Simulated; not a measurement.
# Yb2Au2, PBE: a self-consistent calculation at fixed positions

Program: an electronic-structure code (development build), plane waves with its own PAW datasets. The cell matches entry 1510320 of the Crystallography Open Database, at 1.016 times its volume per atom.

## Input

Lengths are in Å, energies in eV and positions fractional. Keys for the starting density, mixing and convergence are left out.

```yaml
crystal:
  lattice:
    - [3.60266701, 0.0, 3.60266701]
    - [0.0, 3.60266701, 0.0]
    - [3.60266701, 0.0, -3.60266701]
  atoms:
    - { symbol: Yb, position: [0.0, 0.5, 0.5] }
    - { symbol: Yb, position: [0.5, 0.5, 0.0] }
    - { symbol: Au, position: [0.0, 0.0, 0.0] }
    - { symbol: Au, position: [0.5, 0.0, 0.5] }
kpoints:
  mp_grid: { grid: [4, 5, 4], shift: [0.5, 0.5, 0.5] }
magnetization:
  spin_polarized: true
scf:
  occupations: { method: fermi_dirac }
hamiltonian:
  pseudopotentials: { kind: paw }
  xc: pbe
basis:
  ecutwfc: 420
```

## Result

- Free energy: -53892.1389 eV per cell, -13473.0347 eV per atom (its zero depends on the PAW datasets)
- Energy extrapolated to zero smearing: -53892.0238 eV per cell
- Valence electrons: 86
- k-points at the start of the run: 9
- Spin: collinear, with every site's spin moment under 0.01 μB

Electrons near each atom are the smooth valence density's integral over a sphere (radii in Å: Yb 1.40, Au 1.40). The spheres may overlap, only waves up to 11 Å⁻¹ are summed, and the values aren't ionic charges.

| Atom | Electrons |
|---|---|
| Yb 1 | 22.03 |
| Yb 2 | 22.03 |
| Au 3 | 17.86 |
| Au 4 | 17.86 |

Long-wave Fourier components of the smooth valence density, as its integral over the cell times exp(-iG·r), in electrons:

| h k l | d, Å | Re | Im |
|---|---|---|---|
| 0 1 0 | 3.603 | -9.15 | 0.00 |
| 1 0 1 | 3.603 | -9.15 | 0.00 |
| 1 0 -1 | 3.603 | -9.15 | 0.00 |
| 0 0 2 | 2.547 | 49.3 | 0.00 |
| 1 1 1 | 2.547 | 49.3 | 0.00 |
| 1 1 -1 | 2.547 | 49.3 | 0.00 |
| 1 -1 1 | 2.547 | 49.3 | 0.00 |
| 1 -1 -1 | 2.547 | 49.3 | 0.00 |
| 2 0 0 | 2.547 | 49.3 | 0.00 |
| 0 1 2 | 2.080 | -10.1 | 0.00 |
| 0 1 -2 | 2.080 | -10.1 | 0.00 |
| 2 1 0 | 2.080 | -10.1 | 0.00 |
| 2 -1 0 | 2.080 | -10.1 | 0.00 |
| 0 2 0 | 1.801 | 32.7 | 0.00 |

This state isn't known to be the ground state.
